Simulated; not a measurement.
# NbF5Rb2, HSE06: a self-consistent calculation at fixed positions

Program: an electronic-structure code (development build), plane waves with its own PAW datasets. The cell is a crystal's, with a point defect. It was generated, and needn't be a real material.

## Input

Lengths are in Å, energies in eV and positions fractional. Keys for the starting density, mixing and convergence are left out.

```yaml
crystal:
  lattice:
    - [3.033056, 5.263893, -0.019028]
    - [-3.048164, 5.272616, -0.034453]
    - [0.012197, -0.024416, 4.841288]
  atoms:
    - { symbol: Nb, position: [0.975887, 0.979527, 0.987986] }
    - { symbol: F, position: [0.120922, 0.718112, 0.232239] }
    - { symbol: F, position: [0.152771, 0.160864, 0.191638] }
    - { symbol: F, position: [0.692858, 0.129078, 0.218305] }
    - { symbol: F, position: [0.837257, 0.314346, 0.82652] }
    - { symbol: F, position: [0.884905, 0.812246, 0.772671] }
    - { symbol: Rb, position: [0.36521, 0.331431, 0.654706] }
    - { symbol: Rb, position: [0.67166, 0.657102, 0.307839] }
kpoints:
  mp_grid: { grid: [2, 2, 2], shift: [0, 0, 0] }
magnetization:
  spin_polarized: false
scf:
  occupations: { method: fermi_dirac, width: 0.1176 }
hamiltonian:
  pseudopotentials: { kind: paw }
  xc: hse06
basis:
  ecutwfc: 420
```

## Result

The hybrid ran on the mesh above. Its free energy and density were then corrected to a 4×4×4 mesh, by adding the change that a PBE run showed between the two meshes.

- Free energy: -15139.7346 eV per cell, -1892.4668 eV per atom (its zero depends on the PAW datasets)
- Valence electrons: 66
- k-points at the start of the run: 8
- Spin: not polarised

Electrons near each atom are the smooth valence density's integral over a sphere (radii in Å: Nb 1.40, F 0.96, Rb 1.40). The spheres may overlap, only waves up to 11 Å⁻¹ are summed, and the values aren't ionic charges.

| Atom | Electrons |
|---|---|
| Nb 1 | 12.75 |
| F 2 | 6.85 |
| F 3 | 6.74 |
| F 4 | 6.83 |
| F 5 | 6.79 |
| F 6 | 6.90 |
| Rb 7 | 7.47 |
| Rb 8 | 7.46 |

Long-wave Fourier components of the smooth valence density, as its integral over the cell times exp(-iG·r), in electrons:

| h k l | d, Å | Re | Im |
|---|---|---|---|
| 0 1 0 | 5.273 | 9.55 | -2.86 |
| 1 1 0 | 5.268 | 9.74 | 9.24 |
| 1 0 0 | 5.260 | 16.7 | 8.33 |
| 0 0 1 | 4.841 | 12.1 | -6.74 |
| 0 1 -1 | 3.583 | 7.49 | 2.89 |
| 1 1 -1 | 3.583 | 15.2 | 0.00 |
| 1 0 -1 | 3.563 | 18.1 | 1.73 |
| 1 0 1 | 3.561 | 9.28 | 5.04 |
| 0 1 1 | 3.550 | 14.9 | -6.28 |
| 1 1 1 | 3.547 | 6.42 | -1.66 |
| 1 2 0 | 3.045 | -1.61 | 4.40 |
| 1 -1 0 | 3.041 | 10.2 | -3.46 |
| 2 1 0 | 3.038 | 9.23 | 5.05 |
| 0 2 0 | 2.637 | -12.0 | -3.13 |

This state isn't known to be the ground state.
